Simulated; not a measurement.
# Cu4Se6Hf2, r2SCAN: a self-consistent calculation at fixed positions

Program: an electronic-structure code (development build), plane waves with its own PAW datasets. The cell is a known structure type with other elements put in, then strained and with its atoms displaced. It was generated, and needn't be a real material.

## Input

Lengths are in Å, energies in eV and positions fractional. Keys for the starting density, mixing and convergence are left out.

```yaml
crystal:
  lattice:
    - [-0.021081, 3.775886, 0.047939]
    - [9.668968, -1.940433, -0.101762]
    - [0.915777, -0.089342, -6.724974]
  atoms:
    - { symbol: Cu, position: [0.931246, 0.899488, 0.145001] }
    - { symbol: Cu, position: [0.985408, 0.092282, 0.848088] }
    - { symbol: Se, position: [0.451072, 0.856799, 0.370324] }
    - { symbol: Se, position: [0.57881, 0.15937, 0.598991] }
    - { symbol: Se, position: [0.273373, 0.522129, 0.781361] }
    - { symbol: Se, position: [0.757657, 0.509872, 0.20226] }
    - { symbol: Cu, position: [0.254576, 0.58189, 0.456306] }
    - { symbol: Cu, position: [0.740998, 0.416293, 0.571611] }
    - { symbol: Se, position: [0.902908, 0.835299, 0.799843] }
    - { symbol: Se, position: [0.127282, 0.158292, 0.193829] }
    - { symbol: Hf, position: [0.38008, 0.713377, 0.038767] }
    - { symbol: Hf, position: [0.638298, 0.287892, 0.954296] }
kpoints:
  mp_grid: { grid: [5, 2, 3], shift: [0.5, 0.5, 0.5] }
magnetization:
  spin_polarized: false
scf:
  occupations: { method: fermi_dirac, width: 0.0154 }
  lower_state_search: "off"
hamiltonian:
  pseudopotentials: { kind: paw }
  xc: r2scan
basis:
  ecutwfc: 500
```

## Result

- Free energy: -90868.1369 eV per cell, -7572.3447 eV per atom (its zero depends on the PAW datasets)
- Energy extrapolated to zero smearing: -90868.1369 eV per cell
- Valence electrons: 224
- k-points at the start of the run: 15
- Spin: not polarised

Electrons near each atom are the smooth valence density's integral over a sphere (radii in Å: Cu 1.40, Se 1.40, Hf 1.40). The spheres may overlap, only waves up to 11 Å⁻¹ are summed, and the values aren't ionic charges.

| Atom | Electrons |
|---|---|
| Cu 1 | 18.78 |
| Cu 2 | 18.65 |
| Se 3 | 15.07 |
| Se 4 | 15.01 |
| Se 5 | 15.27 |
| Se 6 | 15.15 |
| Cu 7 | 18.69 |
| Cu 8 | 18.62 |
| Se 9 | 15.17 |
| Se 10 | 15.15 |
| Hf 11 | 23.89 |
| Hf 12 | 23.78 |

Long-wave Fourier components of the smooth valence density, as its integral over the cell times exp(-iG·r), in electrons:

| h k l | d, Å | Re | Im |
|---|---|---|---|
| 0 1 0 | 9.559 | -9.60 | 3.16 |
| 0 0 1 | 6.716 | 28.1 | 2.83 |
| 0 1 1 | 5.906 | 46.0 | -1.40 |
| 0 1 -1 | 5.160 | -3.75 | 7.46 |
| 0 2 0 | 4.780 | -3.95 | -3.85 |
| 0 2 1 | 4.187 | -29.3 | 0.78 |
| 1 -1 0 | 3.709 | -5.37 | 6.01 |
| 1 0 0 | 3.698 | -3.16 | 10.1 |
| 0 2 -1 | 3.655 | -39.0 | 0.89 |
| 0 0 2 | 3.358 | 9.87 | -5.30 |
| 1 -1 -1 | 3.321 | 32.1 | 6.00 |
| 0 1 2 | 3.320 | -27.9 | 2.50 |
| 1 -2 0 | 3.258 | 79.0 | 0.83 |
| 1 0 1 | 3.244 | 3.88 | 7.58 |

This state isn't known to be the ground state.
